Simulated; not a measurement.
# Ba2CoO6W, r2SCAN: a self-consistent calculation at fixed positions

Program: an electronic-structure code (development build), plane waves with its own PAW datasets. The cell is a slab in vacuum. It was generated, and needn't be a real material.

## Input

Lengths are in Å, energies in eV and positions fractional. Keys for the starting density, mixing and convergence are left out.

```yaml
crystal:
  lattice:
    - [5.567744, 0.0, 0.0]
    - [-2.64989, 4.786213, 0.0]
    - [0.0, 0.0, 13.227806]
  atoms:
    - { symbol: Ba, position: [0.719247, 0.288905, 0.025658] }
    - { symbol: Ba, position: [0.990173, 0.935838, 0.221186] }
    - { symbol: Co, position: [0.696521, 0.278711, 0.296199] }
    - { symbol: O, position: [0.189999, 0.754805, 0.048295] }
    - { symbol: O, position: [0.027735, 0.498433, 0.218115] }
    - { symbol: O, position: [0.521578, 0.463591, 0.216145] }
    - { symbol: O, position: [0.656497, 0.735017, 0.05267] }
    - { symbol: O, position: [0.191325, 0.277971, 0.05833] }
    - { symbol: O, position: [0.504263, 0.942576, 0.208382] }
    - { symbol: W, position: [0.361555, 0.613699, 0.139914] }
kpoints:
  mp_grid: { grid: [4, 4, 1], shift: [0.5, 0.0, 0.0] }
magnetization:
  spin_polarized: false
scf:
  occupations: { method: fermi_dirac }
  lower_state_search: "off"
hamiltonian:
  pseudopotentials: { kind: paw }
  xc: r2scan
basis:
  ecutwfc: 500
```

## Result

- Free energy: -30872.0120 eV per cell, -3087.2012 eV per atom (its zero depends on the PAW datasets)
- Energy extrapolated to zero smearing: -30871.8973 eV per cell
- Valence electrons: 87
- k-points at the start of the run: 8
- Spin: not polarised

Electrons near each atom are the smooth valence density's integral over a sphere (radii in Å: Ba 1.40, Co 1.39, O 0.95, W 1.40). The spheres may overlap, only waves up to 11 Å⁻¹ are summed, and the values aren't ionic charges.

| Atom | Electrons |
|---|---|
| Ba 1 | 7.36 |
| Ba 2 | 7.45 |
| Co 3 | 16.53 |
| O 4 | 5.68 |
| O 5 | 5.78 |
| O 6 | 5.86 |
| O 7 | 5.76 |
| O 8 | 5.69 |
| O 9 | 5.84 |
| W 10 | 14.11 |

Long-wave Fourier components of the smooth valence density, as its integral over the cell times exp(-iG·r), in electrons:

| h k l | d, Å | Re | Im |
|---|---|---|---|
| 0 0 1 | 13.228 | 35.7 | -60.3 |
| 0 0 2 | 6.614 | -17.0 | -26.5 |
| 1 0 0 | 4.871 | -11.0 | 6.71 |
| 0 1 0 | 4.786 | -13.2 | -5.03 |
| 1 -1 0 | 4.754 | -13.4 | 2.75 |
| 1 0 1 | 4.571 | 3.49 | 0.43 |
| 1 0 -1 | 4.571 | -10.0 | -17.2 |
| 0 1 1 | 4.501 | -11.8 | 17.9 |
| 0 1 -1 | 4.501 | -1.07 | -0.59 |
| 1 -1 1 | 4.474 | 2.94 | 19.9 |
| 1 -1 -1 | 4.474 | 1.57 | -2.19 |
| 0 0 3 | 4.409 | 3.54 | 5.91 |
| 1 0 2 | 3.922 | -11.2 | -5.62 |
| 1 0 -2 | 3.922 | 19.9 | -13.2 |

This state isn't known to be the ground state.
